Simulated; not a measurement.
# Al4Cu2Mg2, r2SCAN +U with spin-orbit coupling: a self-consistent calculation at fixed positions

Program: an electronic-structure code (development build), plane waves with its own PAW datasets. The cell matches entry 7222567 of the Crystallography Open Database, at 0.989 times its volume per atom.

## Input

Lengths are in Å, energies in eV and positions fractional. Keys for the starting density, mixing and convergence are left out.

```yaml
crystal:
  lattice:
    - [3.996935, 0.0, 0.0]
    - [1.998467, -4.61522, 0.0]
    - [0.0, 0.0, -7.097426]
  atoms:
    - { symbol: Al, position: [0.35577, 0.28846, 0.9444] }
    - { symbol: Al, position: [0.64423, 0.71154, 0.4444] }
    - { symbol: Al, position: [0.64423, 0.71154, 0.0556] }
    - { symbol: Al, position: [0.35577, 0.28846, 0.5556] }
    - { symbol: Cu, position: [0.78008, 0.43984, 0.75], spin: 1, spin_axis: [0.0, 0.0, -1.0] }
    - { symbol: Cu, position: [0.21992, 0.56016, 0.25], spin: 1, spin_axis: [0.0, 0.0, -1.0] }
    - { symbol: Mg, position: [0.0651, 0.8698, 0.75] }
    - { symbol: Mg, position: [0.9349, 0.1302, 0.25] }
kpoints:
  mp_grid: { grid: [5, 4, 3], shift: [0.5, 0.5, 0.5] }
magnetization:
  noncollinear: true
  spin_orbit: true
scf:
  occupations: { method: fermi_dirac }
hamiltonian:
  pseudopotentials: { kind: paw_fr }
  xc: r2scan
  hubbard:
    projectors: all-electron-ortho-atomic
    sites: [{ species: Cu, l: d, u_eff: 1.31 }]
basis:
  ecutwfc: 500
```

## Result

- Free energy: -19273.9978 eV per cell, -2409.2497 eV per atom (its zero depends on the PAW datasets)
- Energy extrapolated to zero smearing: -19273.9584 eV per cell
- Valence electrons: 70
- k-points at the start of the run: 20
- Spin: spinor wavefunctions, with every site's spin moment under 0.01 μB

Electrons near each atom are the smooth valence density's integral over a sphere (radii in Å: Al 1.40, Cu 1.40, Mg 1.40). The spheres may overlap, only waves up to 11 Å⁻¹ are summed, and the values aren't ionic charges.

| Atom | Electrons |
|---|---|
| Al 1 | 2.20 |
| Al 2 | 2.20 |
| Al 3 | 2.20 |
| Al 4 | 2.20 |
| Cu 5 | 18.90 |
| Cu 6 | 18.90 |
| Mg 7 | 8.94 |
| Mg 8 | 8.94 |

Eigenvalues of the Hubbard occupation matrices (spin and orbital together):

- Cu 5 3d: 0.96 0.96 0.97 0.97 0.98 0.98 0.98 0.98 0.98 0.98
- Cu 6 3d: 0.96 0.96 0.97 0.97 0.98 0.98 0.98 0.98 0.98 0.98

Long-wave Fourier components of the smooth valence density, as its integral over the cell times exp(-iG·r), in electrons:

| h k l | d, Å | Re | Im |
|---|---|---|---|
| 0 1 0 | 4.615 | -21.4 | 0.00 |
| 0 1 1 | 3.869 | 1.92 | 0.00 |
| 0 1 -1 | 3.869 | -1.92 | 0.00 |
| 1 0 0 | 3.668 | 17.6 | 0.00 |
| 1 1 0 | 3.668 | 17.6 | 0.00 |
| 0 0 2 | 3.549 | -43.7 | 0.00 |
| 1 0 1 | 3.258 | -23.2 | 0.00 |
| 1 0 -1 | 3.258 | 23.2 | 0.00 |
| 1 1 1 | 3.258 | 23.2 | 0.00 |
| 1 1 -1 | 3.258 | -23.2 | 0.00 |
| 0 1 2 | 2.813 | 16.7 | 0.00 |
| 0 1 -2 | 2.813 | 16.7 | 0.00 |
| 1 0 2 | 2.550 | -17.4 | 0.00 |
| 1 0 -2 | 2.550 | -17.4 | 0.00 |

This state isn't known to be the ground state.
